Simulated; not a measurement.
# Ce2Cd2Cs2Se6, PBE: a self-consistent calculation at fixed positions

Program: an electronic-structure code (development build), plane waves with its own PAW datasets. The cell matches entry 4313789 of the Crystallography Open Database, at 1.016 times its volume per atom.

## Input

Lengths are in Å, energies in eV and positions fractional. Keys for the starting density, mixing and convergence are left out.

```yaml
crystal:
  lattice:
    - [4.41091, 0.0, 0.0]
    - [2.205455, -7.919395, 0.0]
    - [0.0, 0.0, -11.482459]
  atoms:
    - { symbol: Ce, position: [0.0, 0.0, 0.0] }
    - { symbol: Ce, position: [0.0, 0.0, 0.5] }
    - { symbol: Cd, position: [0.45987, 0.08026, 0.75] }
    - { symbol: Cd, position: [0.54013, 0.91974, 0.25] }
    - { symbol: Cs, position: [0.74216, 0.51568, 0.75] }
    - { symbol: Cs, position: [0.25784, 0.48432, 0.25] }
    - { symbol: Se, position: [0.06045, 0.8791, 0.75] }
    - { symbol: Se, position: [0.93955, 0.1209, 0.25] }
    - { symbol: Se, position: [0.37639, 0.24722, 0.94648] }
    - { symbol: Se, position: [0.62361, 0.75278, 0.44648] }
    - { symbol: Se, position: [0.62361, 0.75278, 0.05352] }
    - { symbol: Se, position: [0.37639, 0.24722, 0.55352] }
kpoints:
  mp_grid: { grid: [4, 3, 2], shift: [0.5, 0.5, 0.0] }
magnetization:
  spin_polarized: false
scf:
  occupations: { method: fermi_dirac }
  lower_state_search: "off"
hamiltonian:
  pseudopotentials: { kind: paw }
  xc: pbe
basis:
  ecutwfc: 420
```

## Result

- Free energy: -73832.2080 eV per cell, -6152.6840 eV per atom (its zero depends on the PAW datasets)
- Energy extrapolated to zero smearing: -73831.8714 eV per cell
- Valence electrons: 178
- k-points at the start of the run: 12
- Spin: not polarised

Electrons near each atom are the smooth valence density's integral over a sphere (radii in Å: Ce 1.40, Cd 1.40, Cs 1.40, Se 1.40). The spheres may overlap, only waves up to 11 Å⁻¹ are summed, and the values aren't ionic charges.

| Atom | Electrons |
|---|---|
| Ce 1 | 9.28 |
| Ce 2 | 9.28 |
| Cd 3 | 18.78 |
| Cd 4 | 18.78 |
| Cs 5 | 6.69 |
| Cs 6 | 6.69 |
| Se 7 | 15.08 |
| Se 8 | 15.08 |
| Se 9 | 15.05 |
| Se 10 | 15.05 |
| Se 11 | 15.05 |
| Se 12 | 15.05 |

Long-wave Fourier components of the smooth valence density, as its integral over the cell times exp(-iG·r), in electrons:

| h k l | d, Å | Re | Im |
|---|---|---|---|
| 0 1 0 | 7.919 | 61.1 | 0.00 |
| 0 1 1 | 6.519 | 15.4 | 0.00 |
| 0 1 -1 | 6.519 | -15.4 | 0.00 |
| 0 0 2 | 5.741 | -13.9 | 0.00 |
| 0 1 2 | 4.648 | -21.7 | 0.00 |
| 0 1 -2 | 4.648 | -21.7 | 0.00 |
| 1 0 0 | 4.249 | -30.6 | 0.00 |
| 1 1 0 | 4.249 | -30.6 | 0.00 |
| 1 0 1 | 3.985 | 19.8 | 0.00 |
| 1 0 -1 | 3.985 | -19.8 | 0.00 |
| 1 1 1 | 3.985 | -19.8 | 0.00 |
| 1 1 -1 | 3.985 | 19.8 | 0.00 |
| 0 2 0 | 3.960 | -10.6 | 0.00 |
| 0 2 1 | 3.743 | 3.24 | 0.00 |

This state isn't known to be the ground state.
